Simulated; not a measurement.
# Tm3SiMn2ScGa2, PBE: a self-consistent calculation at fixed positions

Program: an electronic-structure code (development build), plane waves with its own PAW datasets. The cell is a crystal's, with a point defect. It was generated, and needn't be a real material.

## Input

Lengths are in Å, energies in eV and positions fractional. Keys for the starting density, mixing and convergence are left out.

```yaml
crystal:
  lattice:
    - [3.313659, 6.023646, 0.106811]
    - [-3.832065, 6.322948, -0.022021]
    - [0.078499, 0.029828, 4.229327]
  atoms:
    - { symbol: Tm, position: [0.571774, 0.439351, 0.514191] }
    - { symbol: Tm, position: [0.449488, 0.988878, 0.483614] }
    - { symbol: Tm, position: [0.006765, 0.566017, 0.509318] }
    - { symbol: Si, position: [0.970823, 0.001832, 0.488252] }
    - { symbol: Mn, position: [0.268188, 0.754534, 0.964542] }
    - { symbol: Sc, position: [0.771898, 0.004519, 0.042374] }
    - { symbol: Mn, position: [0.007049, 0.232216, 0.993044] }
    - { symbol: Ga, position: [0.321694, 0.322517, 0.008366] }
    - { symbol: Ga, position: [0.670779, 0.650823, 0.002681] }
kpoints:
  mp_grid: { grid: [3, 3, 4], shift: [0.0, 0.0, 0.5] }
magnetization:
  spin_polarized: false
scf:
  occupations: { method: fermi_dirac }
  lower_state_search: "off"
hamiltonian:
  pseudopotentials: { kind: paw }
  xc: pbe
basis:
  ecutwfc: 420
```

## Result

- Free energy: -56869.1306 eV per cell, -6318.7923 eV per atom (its zero depends on the PAW datasets)
- Energy extrapolated to zero smearing: -56868.4497 eV per cell
- Valence electrons: 140
- k-points at the start of the run: 18
- Spin: not polarised

Electrons near each atom are the smooth valence density's integral over a sphere (radii in Å: Tm 1.40, Si 1.40, Mn 1.40, Sc 1.40, Ga 1.40). The spheres may overlap, only waves up to 11 Å⁻¹ are summed, and the values aren't ionic charges.

| Atom | Electrons |
|---|---|
| Tm 1 | 20.90 |
| Tm 2 | 20.89 |
| Tm 3 | 20.86 |
| Si 4 | 3.35 |
| Mn 5 | 14.20 |
| Sc 6 | 9.78 |
| Mn 7 | 14.20 |
| Ga 8 | 12.15 |
| Ga 9 | 12.23 |

Long-wave Fourier components of the smooth valence density, as its integral over the cell times exp(-iG·r), in electrons:

| h k l | d, Å | Re | Im |
|---|---|---|---|
| 0 1 0 | 6.404 | -15.2 | 0.84 |
| 1 1 0 | 6.156 | -10.4 | -7.22 |
| 1 0 0 | 5.952 | -11.9 | -2.88 |
| 0 0 1 | 4.227 | -4.07 | 1.05 |
| 1 2 0 | 3.693 | -7.56 | -5.67 |
| 0 1 -1 | 3.569 | 13.4 | 2.77 |
| 1 -1 0 | 3.562 | -8.57 | -4.59 |
| 1 0 1 | 3.512 | 17.9 | -5.19 |
| 1 1 1 | 3.511 | 17.0 | -2.74 |
| 0 1 1 | 3.487 | 9.07 | -8.60 |
| 1 1 -1 | 3.458 | 12.9 | -12.1 |
| 2 1 0 | 3.433 | -5.23 | 10.8 |
| 1 0 -1 | 3.384 | 11.8 | -7.92 |
| 0 2 0 | 3.202 | 16.8 | -2.21 |

This state isn't known to be the ground state.
